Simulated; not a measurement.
# KCoF3, Hartree-Fock: a self-consistent calculation at fixed positions

Program: an electronic-structure code (development build), plane waves with its own PAW datasets. The cell is a known structure type with other elements put in, at an estimated volume. It was generated, and needn't be a real material.

## Input

Lengths are in Å, energies in eV and positions fractional. Keys for the starting density, mixing and convergence are left out.

```yaml
crystal:
  lattice:
    - [3.895058, 0.0, 0.0]
    - [0.0, 3.895058, 0.0]
    - [0.0, 0.0, 3.895058]
  atoms:
    - { symbol: K, position: [0.5, 0.5, 0.5] }
    - { symbol: Co, position: [0.0, 0.0, 0.0], spin: 3.0 }
    - { symbol: F, position: [0.5, 0.0, 0.0] }
    - { symbol: F, position: [0.0, 0.5, 0.0] }
    - { symbol: F, position: [0.0, 0.0, 0.5] }
kpoints:
  mp_grid: { grid: [5, 5, 5], shift: [0, 0, 0] }
magnetization:
  spin_polarized: true
scf:
  occupations: { method: fermi_dirac }
hamiltonian:
  pseudopotentials: { kind: paw }
  xc: hf
basis:
  ecutwfc: 420
```

## Result

- Free energy: -9018.7612 eV per cell, -1803.7522 eV per atom (its zero depends on the PAW datasets)
- Energy extrapolated to zero smearing: -9018.7612 eV per cell
- Valence electrons: 47
- k-points at the start of the run: 10
- Spin: collinear
- Total spin moment of the cell: about 3.0 μB

Electrons near each atom are the smooth valence density's integral over a sphere (radii in Å: K 1.40, Co 1.39, F 0.96). The spheres may overlap, only waves up to 11 Å⁻¹ are summed, and the values aren't ionic charges. The spin moments are the program's own, from other spheres that don't overlap.

| Atom | Electrons | Spin moment, μB |
|---|---|---|
| K 1 | 7.85 | 0.00 |
| Co 2 | 17.00 | 2.73 |
| F 3 | 6.92 | 0.04 |
| F 4 | 6.92 | 0.04 |
| F 5 | 6.92 | 0.04 |

Long-wave Fourier components of the smooth valence density, as its integral over the cell times exp(-iG·r), in electrons:

| h k l | d, Å | Re | Im |
|---|---|---|---|
| 0 0 1 | 3.895 | 13.8 | 0.00 |
| 0 1 0 | 3.895 | 13.8 | 0.00 |
| 1 0 0 | 3.895 | 13.8 | 0.00 |
| 0 1 1 | 2.754 | 11.3 | 0.00 |
| 0 1 -1 | 2.754 | 11.2 | 0.00 |
| 1 0 1 | 2.754 | 11.2 | 0.00 |
| 1 0 -1 | 2.754 | 11.3 | 0.00 |
| 1 1 0 | 2.754 | 11.2 | 0.00 |
| 1 -1 0 | 2.754 | 11.3 | 0.00 |
| 1 1 1 | 2.249 | -6.76 | 0.00 |
| 1 1 -1 | 2.249 | -6.76 | 0.00 |
| 1 -1 1 | 2.249 | -6.76 | 0.00 |
| 1 -1 -1 | 2.249 | -6.71 | 0.00 |
| 0 0 2 | 1.948 | 24.2 | 0.00 |

This state isn't known to be the ground state. A hybrid can settle in a wrong state on a partly filled d or f shell, so these values are doubtful.
